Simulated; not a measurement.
# C8Ca4, r2SCAN: a self-consistent calculation at fixed positions

Program: an electronic-structure code (development build), plane waves with its own PAW datasets. The cell is strained, with displaced atoms. It was generated, and needn't be a real material.

## Input

Lengths are in Å, energies in eV and positions fractional. Keys for the starting density, mixing and convergence are left out.

```yaml
crystal:
  lattice:
    - [4.16531614, 5.7980244, 0.19725082]
    - [3.95656034, -5.66373989, 0.0360692]
    - [0.06061429, 0.17534832, -3.89562972]
  atoms:
    - { symbol: C, position: [0.31725577, 0.06638746, 0.80230041] }
    - { symbol: C, position: [0.68593665, 0.94119374, 0.19376195] }
    - { symbol: Ca, position: [0.51390513, 0.22903132, 0.29231938] }
    - { symbol: Ca, position: [0.4879953, 0.76392228, 0.70937559] }
    - { symbol: Ca, position: [0.97895302, 0.76484099, 0.21486616] }
    - { symbol: Ca, position: [0.025533, 0.22139852, 0.7656988] }
    - { symbol: C, position: [0.18812435, 0.9439452, 0.68034099] }
    - { symbol: C, position: [0.82056584, 0.0612602, 0.33307496] }
    - { symbol: C, position: [0.74108061, 0.42274034, 0.6889406] }
    - { symbol: C, position: [0.26481159, 0.57038552, 0.30956015] }
    - { symbol: C, position: [0.76043248, 0.58400509, 0.80241313] }
    - { symbol: C, position: [0.24983511, 0.42294794, 0.18788901] }
kpoints:
  mp_grid: { grid: [3, 3, 5], shift: [0.0, 0.0, 0.0] }
magnetization:
  spin_polarized: false
scf:
  occupations: { method: tetrahedron }
  lower_state_search: "off"
hamiltonian:
  pseudopotentials: { kind: paw }
  xc: r2scan
basis:
  ecutwfc: 500
```

## Result

- Free energy: -9296.2142 eV per cell, -774.6845 eV per atom (its zero depends on the PAW datasets)
- Valence electrons: 72
- k-points at the start of the run: 23
- Spin: not polarised

Electrons near each atom are the smooth valence density's integral over a sphere (radii in Å: C 1.06, Ca 1.40). The spheres may overlap, only waves up to 11 Å⁻¹ are summed, and the values aren't ionic charges.

| Atom | Electrons |
|---|---|
| C 1 | 4.67 |
| C 2 | 4.53 |
| Ca 3 | 8.54 |
| Ca 4 | 8.53 |
| Ca 5 | 8.52 |
| Ca 6 | 8.57 |
| C 7 | 4.67 |
| C 8 | 4.55 |
| C 9 | 4.54 |
| C 10 | 4.75 |
| C 11 | 4.56 |
| C 12 | 4.74 |

Long-wave Fourier components of the smooth valence density, as its integral over the cell times exp(-iG·r), in electrons:

| h k l | d, Å | Re | Im |
|---|---|---|---|
| 1 0 0 | 6.738 | -0.42 | -0.21 |
| 0 1 0 | 6.516 | 4.80 | -0.14 |
| 1 -1 0 | 5.726 | 2.19 | -0.09 |
| 1 1 0 | 4.060 | -0.63 | 0.18 |
| 0 0 1 | 3.898 | -2.24 | 0.36 |
| 2 -1 0 | 3.503 | 9.09 | -0.85 |
| 1 -2 0 | 3.408 | 0.44 | 0.26 |
| 0 1 -1 | 3.388 | -0.88 | 0.38 |
| 1 0 1 | 3.385 | 4.89 | 0.00 |
| 2 0 0 | 3.369 | 5.77 | 0.35 |
| 1 0 -1 | 3.363 | 1.72 | -0.42 |
| 0 1 1 | 3.303 | -0.44 | 1.36 |
| 1 -1 1 | 3.271 | -1.22 | 0.13 |
| 0 2 0 | 3.258 | -10.2 | -1.82 |

This state isn't known to be the ground state.
